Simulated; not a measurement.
# Cu2La2Se2O2, PBE +U: a self-consistent calculation at fixed positions

Program: an electronic-structure code (development build), plane waves with its own PAW datasets. The cell is strained, with displaced atoms. It was generated, and needn't be a real material.

## Input

Lengths are in Å, energies in eV and positions fractional. Keys for the starting density, mixing and convergence are left out.

```yaml
crystal:
  lattice:
    - [3.915448, 0.032413, 0.058027]
    - [0.032413, 4.059426, 0.021599]
    - [0.125518, 0.046721, 9.18479]
  atoms:
    - { symbol: Cu, position: [0.269456, 0.694288, 0.504672] }
    - { symbol: Cu, position: [0.776195, 0.229392, 0.496741] }
    - { symbol: La, position: [0.27593, 0.175732, 0.135958] }
    - { symbol: La, position: [0.728922, 0.774117, 0.855645] }
    - { symbol: Se, position: [0.29643, 0.279788, 0.649665] }
    - { symbol: Se, position: [0.750023, 0.719584, 0.312937] }
    - { symbol: O, position: [0.209411, 0.783282, 0.971753] }
    - { symbol: O, position: [0.748352, 0.316162, 0.9991] }
kpoints:
  mp_grid: { grid: [5, 5, 2], shift: [0.5, 0.0, 0.5] }
magnetization:
  spin_polarized: true
scf:
  occupations: { method: fermi_dirac }
hamiltonian:
  pseudopotentials: { kind: paw }
  xc: pbe
  hubbard:
    projectors: all-electron-ortho-atomic
    sites: [{ species: Cu, l: d, u_eff: 2.82 }]
basis:
  ecutwfc: 420
```

## Result

- Free energy: -37832.8362 eV per cell, -4729.1045 eV per atom (its zero depends on the PAW datasets)
- Energy extrapolated to zero smearing: -37832.8362 eV per cell
- Valence electrons: 104
- k-points at the start of the run: 25
- Spin: collinear, with every site's spin moment under 0.01 μB

Electrons near each atom are the smooth valence density's integral over a sphere (radii in Å: Cu 1.40, La 1.40, Se 1.40, O 0.95). The spheres may overlap, only waves up to 11 Å⁻¹ are summed, and the values aren't ionic charges.

| Atom | Electrons |
|---|---|
| Cu 1 | 18.72 |
| Cu 2 | 18.58 |
| La 3 | 8.31 |
| La 4 | 8.41 |
| Se 5 | 15.36 |
| Se 6 | 15.13 |
| O 7 | 5.77 |
| O 8 | 5.70 |

Long-wave Fourier components of the smooth valence density, as its integral over the cell times exp(-iG·r), in electrons:

| h k l | d, Å | Re | Im |
|---|---|---|---|
| 0 0 1 | 9.182 | -27.7 | -0.20 |
| 0 0 2 | 4.591 | 28.0 | -1.71 |
| 0 1 0 | 4.059 | -5.69 | 0.06 |
| 1 0 0 | 3.914 | -3.42 | 0.67 |
| 0 1 1 | 3.726 | 18.2 | 2.74 |
| 0 1 -1 | 3.699 | -4.62 | 4.58 |
| 1 0 1 | 3.638 | 15.8 | -0.32 |
| 1 0 -1 | 3.564 | -12.5 | 4.91 |
| 0 0 3 | 3.061 | -7.35 | 9.97 |
| 0 1 2 | 3.056 | -28.3 | -5.69 |
| 0 1 -2 | 3.026 | 23.2 | -5.51 |
| 1 0 2 | 3.021 | -22.8 | -0.85 |
| 1 0 -2 | 2.938 | 27.7 | -8.13 |
| 1 1 0 | 2.840 | 9.70 | 3.03 |

This state isn't known to be the ground state.
